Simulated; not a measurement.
# Nb3Ge6, PBE: a self-consistent calculation at fixed positions

Program: an electronic-structure code (development build), plane waves with its own PAW datasets. The cell matches entry 4124629 of the Crystallography Open Database, at 1.000 times its volume per atom.

## Input

Lengths are in Å, energies in eV and positions fractional. Keys for the starting density, mixing and convergence are left out.

```yaml
crystal:
  lattice:
    - [2.483389, 4.301354, 0.0]
    - [-2.483389, 4.301354, 0.0]
    - [0.0, 0.0, 6.782063]
  atoms:
    - { symbol: Nb, position: [0.5, 0.5, 0.5] }
    - { symbol: Nb, position: [0.5, 0.0, 0.83333] }
    - { symbol: Nb, position: [0.0, 0.5, 0.16667] }
    - { symbol: Ge, position: [0.16667, 0.16667, 0.5] }
    - { symbol: Ge, position: [0.83333, 0.33334, 0.83333] }
    - { symbol: Ge, position: [0.66666, 0.16667, 0.16667] }
    - { symbol: Ge, position: [0.83333, 0.83333, 0.5] }
    - { symbol: Ge, position: [0.16667, 0.66666, 0.83333] }
    - { symbol: Ge, position: [0.33334, 0.83333, 0.16667] }
kpoints:
  mp_grid: { grid: [4, 4, 3], shift: [0.0, 0.0, 0.0] }
magnetization:
  spin_polarized: false
scf:
  occupations: { method: fermi_dirac }
  lower_state_search: "off"
hamiltonian:
  pseudopotentials: { kind: paw }
  xc: pbe
basis:
  ecutwfc: 420
```

## Result

- Free energy: -39429.8816 eV per cell, -4381.0980 eV per atom (its zero depends on the PAW datasets)
- Energy extrapolated to zero smearing: -39429.8130 eV per cell
- Valence electrons: 123
- k-points at the start of the run: 8
- Spin: not polarised

Electrons near each atom are the smooth valence density's integral over a sphere (radii in Å: Nb 1.40, Ge 1.40). The spheres may overlap, only waves up to 11 Å⁻¹ are summed, and the values aren't ionic charges.

| Atom | Electrons |
|---|---|
| Nb 1 | 11.38 |
| Nb 2 | 11.39 |
| Nb 3 | 11.39 |
| Ge 4 | 13.12 |
| Ge 5 | 13.12 |
| Ge 6 | 13.12 |
| Ge 7 | 13.12 |
| Ge 8 | 13.12 |
| Ge 9 | 13.12 |

Long-wave Fourier components of the smooth valence density, as its integral over the cell times exp(-iG·r), in electrons:

| h k l | d, Å | Re | Im |
|---|---|---|---|
| 0 1 0 | 4.301 | 2.17 | 0.00 |
| 1 0 0 | 4.301 | 2.17 | 0.00 |
| 1 1 0 | 4.301 | 2.17 | 0.00 |
| 0 1 1 | 3.632 | -2.45 | -4.25 |
| 0 1 -1 | 3.632 | -2.45 | 4.25 |
| 1 0 1 | 3.632 | -2.45 | 4.25 |
| 1 0 -1 | 3.632 | -2.45 | -4.25 |
| 1 1 1 | 3.632 | 4.91 | 0.00 |
| 1 1 -1 | 3.632 | 4.91 | 0.00 |
| 0 1 2 | 2.663 | 3.15 | -5.46 |
| 0 1 -2 | 2.663 | 3.15 | 5.46 |
| 1 0 2 | 2.663 | 3.15 | 5.46 |
| 1 0 -2 | 2.663 | 3.15 | -5.46 |
| 1 1 2 | 2.663 | -6.31 | 0.00 |

This state isn't known to be the ground state.
